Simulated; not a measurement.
# CB2TbNi2, PBE: a self-consistent calculation at fixed positions

Program: an electronic-structure code (development build), plane waves with its own PAW datasets. The cell matches entry 1521228 of the Crystallography Open Database, at 0.982 times its volume per atom.

## Input

Lengths are in Å, energies in eV and positions fractional. Keys for the starting density, mixing and convergence are left out.

```yaml
crystal:
  lattice:
    - [-1.7629061, 1.7629061, 5.1921738]
    - [1.7629061, -1.7629061, 5.1921738]
    - [1.7629061, 1.7629061, -5.1921738]
  atoms:
    - { symbol: C, position: [0.0, 0.0, 0.0] }
    - { symbol: B, position: [0.1425, 0.1425, 0.0] }
    - { symbol: B, position: [0.8575, 0.8575, 0.0] }
    - { symbol: Tb, position: [0.5, 0.5, 0.0] }
    - { symbol: Ni, position: [0.75, 0.25, 0.5] }
    - { symbol: Ni, position: [0.25, 0.75, 0.5] }
kpoints:
  mp_grid: { grid: [5, 5, 7], shift: [0.0, 0.0, 0.0] }
magnetization:
  spin_polarized: true
scf:
  occupations: { method: tetrahedron }
hamiltonian:
  pseudopotentials: { kind: paw }
  xc: pbe
basis:
  ecutwfc: 420
```

## Result

- Free energy: -22188.9503 eV per cell, -3698.1584 eV per atom (its zero depends on the PAW datasets)
- Valence electrons: 65
- k-points at the start of the run: 54
- Spin: collinear
- Total spin moment of the cell: about 5.7 μB

Electrons near each atom are the smooth valence density's integral over a sphere (radii in Å: C 1.06, B 1.15, Tb 1.40, Ni 1.38). The spheres may overlap, only waves up to 11 Å⁻¹ are summed, and the values aren't ionic charges. The spin moments are the program's own, from other spheres that don't overlap.

| Atom | Electrons | Spin moment, μB |
|---|---|---|
| C 1 | 4.29 | -0.02 |
| B 2 | 3.45 | -0.01 |
| B 3 | 3.45 | -0.01 |
| Tb 4 | 16.93 | 5.83 |
| Ni 5 | 18.20 | -0.01 |
| Ni 6 | 18.20 | -0.01 |

Long-wave Fourier components of the smooth valence density, as its integral over the cell times exp(-iG·r), in electrons:

| h k l | d, Å | Re | Im |
|---|---|---|---|
| 1 1 -1 | 5.192 | -14.5 | 0.00 |
| 0 1 0 | 3.339 | -7.77 | 0.00 |
| 0 1 -1 | 3.339 | -7.77 | 0.00 |
| 1 0 0 | 3.339 | -7.77 | 0.00 |
| 1 0 -1 | 3.339 | -7.77 | 0.00 |
| 2 2 -2 | 2.596 | 35.4 | 0.00 |
| 0 0 1 | 2.493 | -10.8 | 0.00 |
| 1 -1 0 | 2.493 | -10.8 | 0.00 |
| 1 2 -2 | 2.470 | -9.50 | 0.00 |
| 1 2 -1 | 2.470 | -9.50 | 0.00 |
| 2 1 -2 | 2.470 | -9.50 | 0.00 |
| 2 1 -1 | 2.470 | -9.50 | 0.00 |
| 0 2 -1 | 2.248 | 32.9 | 0.00 |
| 1 1 0 | 2.248 | 32.9 | 0.00 |

This state isn't known to be the ground state. An open f shell has many self-consistent states, and a run often ends in a higher one.
